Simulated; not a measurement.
# Li4Tl2Mg2, a composed functional: a self-consistent calculation at fixed positions

Program: an electronic-structure code (development build), plane waves with its own PAW datasets. The cell is strained, with displaced atoms. It was generated, and needn't be a real material.

## Input

Lengths are in Å, energies in eV and positions fractional. Keys for the starting density, mixing and convergence are left out.

```yaml
crystal:
  lattice:
    - [-3.277134, 6.83671, 3.435979]
    - [3.327709, 0.051041, 3.384473]
    - [3.334134, 3.424547, 0.044616]
  atoms:
    - { symbol: Li, position: [0.171817, 0.42168, 0.206346] }
    - { symbol: Li, position: [0.667569, 0.920206, 0.213994] }
    - { symbol: Li, position: [0.358409, 0.112197, 0.775196] }
    - { symbol: Li, position: [0.899433, 0.730649, 0.626811] }
    - { symbol: Tl, position: [0.231467, 0.865598, 0.383708] }
    - { symbol: Tl, position: [0.782663, 0.285816, 0.511203] }
    - { symbol: Mg, position: [0.996075, 0.955042, 0.99659] }
    - { symbol: Mg, position: [0.509084, 0.495753, 0.953986] }
kpoints:
  mp_grid: { grid: [3, 5, 5], shift: [0.0, 0.0, 0.5] }
magnetization:
  spin_polarized: false
scf:
  occupations: { method: fermi_dirac, width: 0.0218 }
  lower_state_search: "off"
hamiltonian:
  pseudopotentials: { kind: paw }
  xc: { exchange: { b88: 0.82, slater: 0.18 }, correlation: lda }
basis:
  ecutwfc: 420
```

## Result

- Free energy: -27698.0896 eV per cell, -3462.2612 eV per atom (its zero depends on the PAW datasets)
- Energy extrapolated to zero smearing: -27698.0875 eV per cell
- Valence electrons: 58
- k-points at the start of the run: 38
- Spin: not polarised

Electrons near each atom are the smooth valence density's integral over a sphere (radii in Å: Li 1.40, Tl 1.40, Mg 1.40). The spheres may overlap, only waves up to 11 Å⁻¹ are summed, and the values aren't ionic charges.

| Atom | Electrons |
|---|---|
| Li 1 | 2.91 |
| Li 2 | 2.72 |
| Li 3 | 2.83 |
| Li 4 | 2.93 |
| Tl 5 | 11.50 |
| Tl 6 | 11.44 |
| Mg 7 | 8.97 |
| Mg 8 | 8.86 |

Long-wave Fourier components of the smooth valence density, as its integral over the cell times exp(-iG·r), in electrons:

| h k l | d, Å | Re | Im |
|---|---|---|---|
| 1 0 0 | 7.788 | 4.20 | 0.05 |
| 1 0 1 | 4.082 | -9.79 | -5.56 |
| 0 1 0 | 4.047 | 5.10 | 0.77 |
| 0 1 1 | 4.041 | 2.94 | -0.81 |
| 1 1 1 | 3.934 | -0.12 | 7.57 |
| 2 0 0 | 3.894 | -3.10 | 1.55 |
| 0 0 1 | 3.866 | 0.03 | -3.35 |
| 1 -1 0 | 3.856 | 1.96 | -9.10 |
| 2 0 1 | 3.408 | 18.8 | 4.92 |
| 1 1 0 | 3.374 | 21.4 | -2.41 |
| 1 -1 -1 | 3.318 | 21.6 | -2.08 |
| 2 1 1 | 3.147 | -7.15 | 2.12 |
| 2 -1 0 | 3.065 | -6.95 | -3.25 |
| 1 0 -1 | 3.060 | 1.69 | 0.12 |

This state isn't known to be the ground state.
